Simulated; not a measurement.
# Hg8Ba2S6, a composed functional: a self-consistent calculation at fixed positions

Program: an electronic-structure code (development build), plane waves with its own PAW datasets. The cell is a known structure type with other elements put in, at an estimated volume. It was generated, and needn't be a real material.

## Input

Lengths are in Å, energies in eV and positions fractional. Keys for the starting density, mixing and convergence are left out.

```yaml
crystal:
  lattice:
    - [4.477072, 0.0, 0.0]
    - [2.238536, -7.646953, 0.0]
    - [0.0, 0.0, -11.44343]
  atoms:
    - { symbol: Hg, position: [0.1076, 0.7848, 0.4691] }
    - { symbol: Hg, position: [0.8924, 0.2152, 0.9691] }
    - { symbol: Hg, position: [0.8924, 0.2152, 0.5309] }
    - { symbol: Hg, position: [0.1076, 0.7848, 0.0309] }
    - { symbol: Ba, position: [0.2456, 0.5088, 0.75] }
    - { symbol: Ba, position: [0.7544, 0.4912, 0.25] }
    - { symbol: S, position: [0.0684, 0.8632, 0.25] }
    - { symbol: S, position: [0.9316, 0.1368, 0.75] }
    - { symbol: S, position: [0.6492, 0.7016, 0.5536] }
    - { symbol: S, position: [0.3508, 0.2984, 0.0536] }
    - { symbol: S, position: [0.3508, 0.2984, 0.4464] }
    - { symbol: S, position: [0.6492, 0.7016, 0.9464] }
    - { symbol: Hg, position: [0.4977, 0.0046, 0.6268] }
    - { symbol: Hg, position: [0.5023, 0.9954, 0.1268] }
    - { symbol: Hg, position: [0.5023, 0.9954, 0.3732] }
    - { symbol: Hg, position: [0.4977, 0.0046, 0.8732] }
kpoints:
  mp_grid: { grid: [4, 3, 2], shift: [0.5, 0.0, 0.0] }
magnetization:
  spin_polarized: false
scf:
  occupations: { method: fermi_dirac }
  lower_state_search: "off"
hamiltonian:
  pseudopotentials: { kind: paw }
  xc: { exchange: { rpw86: 0.24, pbe: 0.76 }, correlation: pbe }
basis:
  ecutwfc: 420
```

## Result

- Free energy: -128022.4457 eV per cell, -8001.4029 eV per atom (its zero depends on the PAW datasets)
- Energy extrapolated to zero smearing: -128022.3033 eV per cell
- Valence electrons: 216
- k-points at the start of the run: 12
- Spin: not polarised

Electrons near each atom are the smooth valence density's integral over a sphere (radii in Å: Hg 1.40, Ba 1.40, S 1.32). The spheres may overlap, only waves up to 11 Å⁻¹ are summed, and the values aren't ionic charges.

| Atom | Electrons |
|---|---|
| Hg 1 | 18.70 |
| Hg 2 | 18.70 |
| Hg 3 | 18.70 |
| Hg 4 | 18.70 |
| Ba 5 | 7.29 |
| Ba 6 | 7.29 |
| S 7 | 5.28 |
| S 8 | 5.28 |
| S 9 | 5.38 |
| S 10 | 5.38 |
| S 11 | 5.38 |
| S 12 | 5.38 |
| Hg 13 | 18.69 |
| Hg 14 | 18.69 |
| Hg 15 | 18.69 |
| Hg 16 | 18.69 |

Long-wave Fourier components of the smooth valence density, as its integral over the cell times exp(-iG·r), in electrons:

| h k l | d, Å | Re | Im |
|---|---|---|---|
| 0 1 0 | 7.647 | 74.1 | 0.00 |
| 0 1 1 | 6.358 | 15.3 | 0.00 |
| 0 1 -1 | 6.358 | -15.3 | 0.00 |
| 0 0 2 | 5.722 | 54.1 | 0.00 |
| 0 1 2 | 4.581 | 13.5 | 0.00 |
| 0 1 -2 | 4.581 | 13.5 | 0.00 |
| 1 0 0 | 4.297 | -15.7 | 0.00 |
| 1 1 0 | 4.297 | -15.7 | 0.00 |
| 1 0 1 | 4.022 | -3.79 | 0.00 |
| 1 0 -1 | 4.022 | 3.79 | 0.00 |
| 1 1 1 | 4.022 | 3.79 | 0.00 |
| 1 1 -1 | 4.022 | -3.79 | 0.00 |
| 0 2 0 | 3.824 | 2.20 | 0.00 |
| 0 2 1 | 3.626 | 17.6 | 0.00 |

This state isn't known to be the ground state.
